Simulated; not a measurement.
# TmMn6Ge6, r2SCAN: a self-consistent calculation at fixed positions

Program: an electronic-structure code (development build), plane waves with its own PAW datasets. The cell is strained, with displaced atoms. It was generated, and needn't be a real material.

## Input

Lengths are in Å, energies in eV and positions fractional. Keys for the starting density, mixing and convergence are left out.

```yaml
crystal:
  lattice:
    - [2.677317, 4.664214, 0.002573]
    - [-2.693437, 4.673521, 0.004051]
    - [-0.002311, 0.005981, 8.442221]
  atoms:
    - { symbol: Tm, position: [0.99431, 0.011191, 0.016429] }
    - { symbol: Mn, position: [0.46236, 0.464441, 0.22829] }
    - { symbol: Mn, position: [0.520796, 0.980022, 0.250203] }
    - { symbol: Mn, position: [0.003911, 0.505626, 0.242784] }
    - { symbol: Mn, position: [0.988888, 0.465717, 0.770281] }
    - { symbol: Mn, position: [0.517531, 0.005472, 0.75382] }
    - { symbol: Mn, position: [0.461734, 0.540374, 0.770789] }
    - { symbol: Ge, position: [0.387073, 0.31324, 0.467031] }
    - { symbol: Ge, position: [0.630204, 0.693098, 0.491108] }
    - { symbol: Ge, position: [0.372912, 0.255931, 0.993115] }
    - { symbol: Ge, position: [0.659945, 0.714207, 0.00211] }
    - { symbol: Ge, position: [0.017879, 0.99807, 0.328429] }
    - { symbol: Ge, position: [0.042514, 0.989422, 0.646769] }
kpoints:
  mp_grid: { grid: [4, 4, 2], shift: [0.5, 0.0, 0.0] }
magnetization:
  spin_polarized: false
scf:
  occupations: { method: fermi_dirac }
  lower_state_search: standard
hamiltonian:
  pseudopotentials: { kind: paw }
  xc: r2scan
basis:
  ecutwfc: 500
```

## Result

- Free energy: -62157.9028 eV per cell, -4781.3771 eV per atom (its zero depends on the PAW datasets)
- Energy extrapolated to zero smearing: -62157.4371 eV per cell
- Valence electrons: 197
- k-points at the start of the run: 16
- Spin: not polarised

Electrons near each atom are the smooth valence density's integral over a sphere (radii in Å: Tm 1.40, Mn 1.40, Ge 1.40). The spheres may overlap, only waves up to 11 Å⁻¹ are summed, and the values aren't ionic charges.

| Atom | Electrons |
|---|---|
| Tm 1 | 20.94 |
| Mn 2 | 14.72 |
| Mn 3 | 14.84 |
| Mn 4 | 14.59 |
| Mn 5 | 14.43 |
| Mn 6 | 14.58 |
| Mn 7 | 14.43 |
| Ge 8 | 12.98 |
| Ge 9 | 12.84 |
| Ge 10 | 13.34 |
| Ge 11 | 13.26 |
| Ge 12 | 12.93 |
| Ge 13 | 12.84 |

Long-wave Fourier components of the smooth valence density, as its integral over the cell times exp(-iG·r), in electrons:

| h k l | d, Å | Re | Im |
|---|---|---|---|
| 0 0 1 | 8.442 | 14.2 | -6.50 |
| 1 1 0 | 4.669 | -8.96 | 1.23 |
| 0 1 0 | 4.663 | 6.39 | -1.31 |
| 1 0 0 | 4.649 | -13.8 | -3.70 |
| 0 0 2 | 4.221 | -19.5 | 3.75 |
| 1 1 1 | 4.088 | 9.63 | 1.10 |
| 0 1 1 | 4.083 | 4.11 | -3.92 |
| 1 1 -1 | 4.083 | -10.2 | 1.54 |
| 0 1 -1 | 4.079 | 8.65 | -1.51 |
| 1 0 1 | 4.072 | 7.00 | 1.54 |
| 1 0 -1 | 4.072 | 7.24 | 4.07 |
| 1 1 2 | 3.133 | 6.33 | -12.0 |
| 0 1 2 | 3.131 | 20.9 | -7.65 |
| 1 1 -2 | 3.129 | 11.8 | 5.28 |

This state isn't known to be the ground state.
